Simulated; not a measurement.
# Zn8Ce4, r2SCAN: a self-consistent calculation at fixed positions

Program: an electronic-structure code (development build), plane waves with its own PAW datasets. The cell matches entry 1524249 of the Crystallography Open Database, at 0.985 times its volume per atom.

## Input

Lengths are in Å, energies in eV and positions fractional. Keys for the starting density, mixing and convergence are left out.

```yaml
crystal:
  lattice:
    - [0.0, 7.51363477, 0.0]
    - [2.30771661, -3.75681738, 3.73592407]
    - [-4.61543322, 0.0, 7.47184813]
  atoms:
    - { symbol: Zn, position: [0.138, 0.16, 0.08] }
    - { symbol: Zn, position: [0.638, 0.16, 0.58] }
    - { symbol: Zn, position: [0.022, 0.16, 0.58] }
    - { symbol: Zn, position: [0.522, 0.16, 0.08] }
    - { symbol: Zn, position: [0.362, 0.84, 0.42] }
    - { symbol: Zn, position: [0.862, 0.84, 0.92] }
    - { symbol: Zn, position: [0.478, 0.84, 0.92] }
    - { symbol: Zn, position: [0.978, 0.84, 0.42] }
    - { symbol: Ce, position: [0.018, 0.536, 0.768] }
    - { symbol: Ce, position: [0.518, 0.536, 0.268] }
    - { symbol: Ce, position: [0.482, 0.464, 0.732] }
    - { symbol: Ce, position: [0.982, 0.464, 0.232] }
kpoints:
  mp_grid: { grid: [4, 5, 3], shift: [0.0, 0.5, 0.0] }
magnetization:
  spin_polarized: true
scf:
  occupations: { method: gaussian, width: 0.0494 }
hamiltonian:
  pseudopotentials: { kind: paw }
  xc: r2scan
basis:
  ecutwfc: 500
```

## Result

- Free energy: -52968.3364 eV per cell, -4414.0280 eV per atom (its zero depends on the PAW datasets)
- Energy extrapolated to zero smearing: -52968.3296 eV per cell
- Valence electrons: 144
- k-points at the start of the run: 31 (the crystal's symmetry wasn't imposed)
- Spin: collinear
- Total spin moment of the cell: about 6.0 μB

Electrons near each atom are the smooth valence density's integral over a sphere (radii in Å: Zn 1.40, Ce 1.40). The spheres may overlap, only waves up to 11 Å⁻¹ are summed, and the values aren't ionic charges. The spin moments are the program's own, from other spheres that don't overlap.

| Atom | Electrons | Spin moment, μB |
|---|---|---|
| Zn 1 | 11.33 | 0.03 |
| Zn 2 | 11.33 | 0.03 |
| Zn 3 | 11.32 | 0.03 |
| Zn 4 | 11.32 | 0.03 |
| Zn 5 | 11.33 | 0.03 |
| Zn 6 | 11.33 | 0.03 |
| Zn 7 | 11.32 | 0.03 |
| Zn 8 | 11.32 | 0.03 |
| Ce 9 | 9.31 | 1.09 |
| Ce 10 | 9.31 | 1.09 |
| Ce 11 | 9.31 | 1.09 |
| Ce 12 | 9.31 | 1.09 |

Long-wave Fourier components of the smooth valence density, as its integral over the cell times exp(-iG·r), in electrons:

| h k l | d, Å | Re | Im |
|---|---|---|---|
| 1 0 1 | 5.298 | -18.0 | 0.00 |
| 1 -1 -1 | 5.298 | 18.0 | 0.00 |
| 0 1 0 | 3.927 | 15.7 | 0.00 |
| 0 0 2 | 3.927 | 15.7 | 0.00 |
| 2 -1 0 | 3.757 | 31.6 | 0.00 |
| 0 1 2 | 3.736 | -9.56 | 0.00 |
| 2 -1 -1 | 3.389 | 0.02 | 0.00 |
| 2 0 0 | 2.715 | 40.1 | 0.00 |
| 2 -1 -2 | 2.715 | 40.1 | 0.00 |
| 2 -2 0 | 2.715 | 40.1 | 0.00 |
| 2 -1 2 | 2.715 | 40.1 | 0.00 |
| 1 1 1 | 2.709 | -27.1 | 0.00 |
| 1 -2 -1 | 2.709 | 27.1 | 0.00 |
| 1 -1 -3 | 2.709 | 27.1 | 0.00 |

This state isn't known to be the ground state. An open f shell has many self-consistent states, and a run often ends in a higher one.
